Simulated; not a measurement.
# Cr2O2Cl2, a composed functional: a self-consistent calculation at fixed positions

Program: an electronic-structure code (development build), plane waves with its own PAW datasets. The cell is a known structure type with other elements put in, at an estimated volume. It was generated, and needn't be a real material.

## Input

Lengths are in Å, energies in eV and positions fractional. Keys for the starting density, mixing and convergence are left out.

```yaml
crystal:
  lattice:
    - [3.684896, 0.0, 0.0]
    - [0.0, 3.082988, 0.0]
    - [0.0, 0.0, 7.974561]
  atoms:
    - { symbol: Cr, position: [0.25, 0.25, 0.102], spin: 3.0 }
    - { symbol: Cr, position: [0.75, 0.75, 0.898], spin: 3.0 }
    - { symbol: O, position: [0.25, 0.75, 0.965] }
    - { symbol: O, position: [0.75, 0.25, 0.035] }
    - { symbol: Cl, position: [0.25, 0.75, 0.32] }
    - { symbol: Cl, position: [0.75, 0.25, 0.68] }
kpoints:
  mp_grid: { grid: [3, 4, 1], shift: [0, 0, 0] }
magnetization:
  spin_polarized: true
scf:
  occupations: { method: gaussian, width: 0.1622 }
hamiltonian:
  pseudopotentials: { kind: paw }
  xc: { exchange: pbesol, correlation: pbesol, exx: { coeff: 0.299 } }
basis:
  ecutwfc: 420
```

## Result

The hybrid ran on the mesh above. Its free energy and density were then corrected to a 5×6×3 mesh, by adding the change that a PBEsol run showed between the two meshes.

- Free energy: -9984.7737 eV per cell, -1664.1289 eV per atom (its zero depends on the PAW datasets)
- Valence electrons: 54
- k-points at the start of the run: 6
- Spin: collinear
- Total spin moment of the cell: about 6.0 μB

Electrons near each atom are the smooth valence density's integral over a sphere (radii in Å: Cr 1.40, O 0.95, Cl 1.28). The spheres may overlap, only waves up to 11 Å⁻¹ are summed, and the values aren't ionic charges. The spin moments are the program's own, from other spheres that don't overlap.

| Atom | Electrons | Spin moment, μB |
|---|---|---|
| Cr 1 | 14.41 | 2.37 |
| Cr 2 | 14.41 | 2.37 |
| O 3 | 5.94 | 0.03 |
| O 4 | 5.94 | 0.03 |
| Cl 5 | 6.31 | 0.01 |
| Cl 6 | 6.31 | 0.01 |

Long-wave Fourier components of the smooth valence density, as its integral over the cell times exp(-iG·r), in electrons:

| h k l | d, Å | Re | Im |
|---|---|---|---|
| 0 0 1 | 7.975 | 26.6 | 0.00 |
| 0 0 2 | 3.987 | 9.26 | 0.00 |
| 1 0 1 | 3.345 | -17.0 | 0.00 |
| 1 0 -1 | 3.345 | 17.0 | 0.00 |
| 0 1 1 | 2.876 | -6.66 | 0.00 |
| 0 1 -1 | 2.876 | 6.66 | 0.00 |
| 1 0 2 | 2.706 | -8.56 | 0.00 |
| 1 0 -2 | 2.706 | 8.56 | 0.00 |
| 0 0 3 | 2.658 | 6.30 | 0.00 |
| 0 1 2 | 2.439 | -22.3 | 0.00 |
| 0 1 -2 | 2.439 | 22.3 | 0.00 |
| 1 1 0 | 2.365 | -3.58 | 0.00 |
| 1 -1 0 | 2.365 | 3.58 | 0.00 |
| 1 1 1 | 2.267 | -6.72 | 0.00 |

This state isn't known to be the ground state.
